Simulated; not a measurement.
# Zr2Ni4, r2SCAN: a self-consistent calculation at fixed positions

Program: an electronic-structure code (development build), plane waves with its own PAW datasets. The cell is disordered. It was generated, and needn't be a real material.

## Input

Lengths are in Å, energies in eV and positions fractional. Keys for the starting density, mixing and convergence are left out.

```yaml
crystal:
  lattice:
    - [4.136658, 0.272301, -0.056689]
    - [0.156051, 4.732448, -0.489571]
    - [0.719942, -0.489067, 4.245438]
  atoms:
    - { symbol: Zr, position: [0.724097, 0.841316, 0.300257] }
    - { symbol: Zr, position: [0.329338, 0.753739, 0.836472] }
    - { symbol: Ni, position: [0.856944, 0.424434, 0.613966] }
    - { symbol: Ni, position: [0.530188, 0.362838, 0.258775] }
    - { symbol: Ni, position: [0.803399, 0.053383, 0.834799] }
    - { symbol: Ni, position: [0.075685, 0.374802, 0.065919] }
kpoints:
  mp_grid: { grid: [5, 4, 4], shift: [0.5, 0.5, 0.5] }
magnetization:
  spin_polarized: false
scf:
  occupations: { method: fermi_dirac, width: 0.1369 }
  lower_state_search: "off"
hamiltonian:
  pseudopotentials: { kind: paw }
  xc: r2scan
basis:
  ecutwfc: 500
```

## Result

- Free energy: -31769.0297 eV per cell, -5294.8383 eV per atom (its zero depends on the PAW datasets)
- Energy extrapolated to zero smearing: -31768.8592 eV per cell
- Valence electrons: 96
- k-points at the start of the run: 40
- Spin: not polarised

Electrons near each atom are the smooth valence density's integral over a sphere (radii in Å: Zr 1.40, Ni 1.38). The spheres may overlap, only waves up to 11 Å⁻¹ are summed, and the values aren't ionic charges.

| Atom | Electrons |
|---|---|
| Zr 1 | 10.57 |
| Zr 2 | 10.43 |
| Ni 3 | 18.19 |
| Ni 4 | 18.37 |
| Ni 5 | 18.61 |
| Ni 6 | 18.38 |

Long-wave Fourier components of the smooth valence density, as its integral over the cell times exp(-iG·r), in electrons:

| h k l | d, Å | Re | Im |
|---|---|---|---|
| 0 1 0 | 4.615 | -15.8 | -19.8 |
| 0 0 1 | 4.178 | 11.1 | 1.07 |
| 1 0 0 | 4.065 | 8.13 | 23.3 |
| 0 1 -1 | 3.516 | 13.9 | -18.0 |
| 1 1 0 | 3.276 | 3.29 | 1.13 |
| 1 0 1 | 3.198 | -1.13 | 4.41 |
| 1 -1 0 | 2.866 | -10.3 | 15.3 |
| 0 1 1 | 2.799 | -0.12 | 8.47 |
| 1 -1 1 | 2.716 | -11.3 | 2.52 |
| 1 0 -1 | 2.693 | 14.6 | -26.5 |
| 1 1 -1 | 2.607 | -12.0 | 0.62 |
| 1 1 1 | 2.550 | 7.49 | 16.3 |
| 0 2 0 | 2.307 | 8.41 | 29.3 |
| 0 2 -1 | 2.245 | -20.9 | -13.7 |

This state isn't known to be the ground state.
